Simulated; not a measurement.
# Br6TeCs2, r2SCAN: a self-consistent calculation at fixed positions

Program: an electronic-structure code (development build), plane waves with its own PAW datasets. The cell is a slab in vacuum. It was generated, and needn't be a real material.

## Input

Lengths are in Å, energies in eV and positions fractional. Keys for the starting density, mixing and convergence are left out.

```yaml
crystal:
  lattice:
    - [7.58553, 0.0, 0.0]
    - [3.91042, -6.870997, 0.0]
    - [0.0, 0.0, 20.80800012]
  atoms:
    - { symbol: Br, position: [0.504821, 0.032263, 0.57242305] }
    - { symbol: Br, position: [0.992849, 0.559064, 0.58874101] }
    - { symbol: Br, position: [0.833424, 0.337451, 0.42358692] }
    - { symbol: Br, position: [0.321096, 0.828147, 0.40849673] }
    - { symbol: Br, position: [0.378601, 0.310965, 0.43981451] }
    - { symbol: Br, position: [0.995683, 0.02484, 0.586814] }
    - { symbol: Te, position: [0.145436, 0.177673, 0.50157009] }
    - { symbol: Cs, position: [0.581054, 0.498375, 0.59150327] }
    - { symbol: Cs, position: [0.820202, 0.823533, 0.43056103] }
kpoints:
  mp_grid: { grid: [3, 3, 1], shift: [0.5, 0.0, 0.0] }
magnetization:
  spin_polarized: false
scf:
  occupations: { method: fermi_dirac, width: 0.0625 }
  lower_state_search: "off"
hamiltonian:
  pseudopotentials: { kind: paw }
  xc: r2scan
efield:
  axis: 3
  dipole_correction: true
  amplitude: -0.246
basis:
  ecutwfc: 500
```

## Result

- Free energy: -35133.3322 eV per cell, -3903.7036 eV per atom (its zero depends on the PAW datasets)
- Energy extrapolated to zero smearing: -35133.3322 eV per cell
- Valence electrons: 76
- k-points at the start of the run: 5
- Spin: not polarised

Electrons near each atom are the smooth valence density's integral over a sphere (radii in Å: Br 1.40, Te 1.40, Cs 1.40). The spheres may overlap, only waves up to 11 Å⁻¹ are summed, and the values aren't ionic charges.

| Atom | Electrons |
|---|---|
| Br 1 | 6.05 |
| Br 2 | 6.00 |
| Br 3 | 6.06 |
| Br 4 | 5.96 |
| Br 5 | 6.04 |
| Br 6 | 6.05 |
| Te 7 | 13.69 |
| Cs 8 | 6.68 |
| Cs 9 | 6.67 |

Long-wave Fourier components of the smooth valence density, as the integral over the cell of the density times exp(-iG·r), in electrons:

| h k l | d, Å | Re | Im |
|---|---|---|---|
| 0 0 1 | 20.808 | -67.2 | 2.08 |
| 0 0 2 | 10.404 | 44.6 | -2.65 |
| 0 0 3 | 6.936 | -17.3 | 1.22 |
| 0 1 0 | 6.871 | 5.96 | -11.7 |
| 1 1 0 | 6.689 | -5.94 | -12.2 |
| 1 0 0 | 6.593 | 7.40 | -5.28 |
| 0 1 1 | 6.524 | -5.06 | 10.5 |
| 0 1 -1 | 6.524 | -7.19 | 13.6 |
| 1 1 1 | 6.368 | 6.44 | 11.4 |
| 1 1 -1 | 6.368 | 6.55 | 11.4 |
| 1 0 1 | 6.285 | -8.68 | 6.71 |
| 1 0 -1 | 6.285 | -5.70 | 4.91 |
| 0 1 2 | 5.734 | 4.91 | -10.9 |
| 0 1 -2 | 5.734 | 7.99 | -14.7 |

This state isn't known to be the ground state.
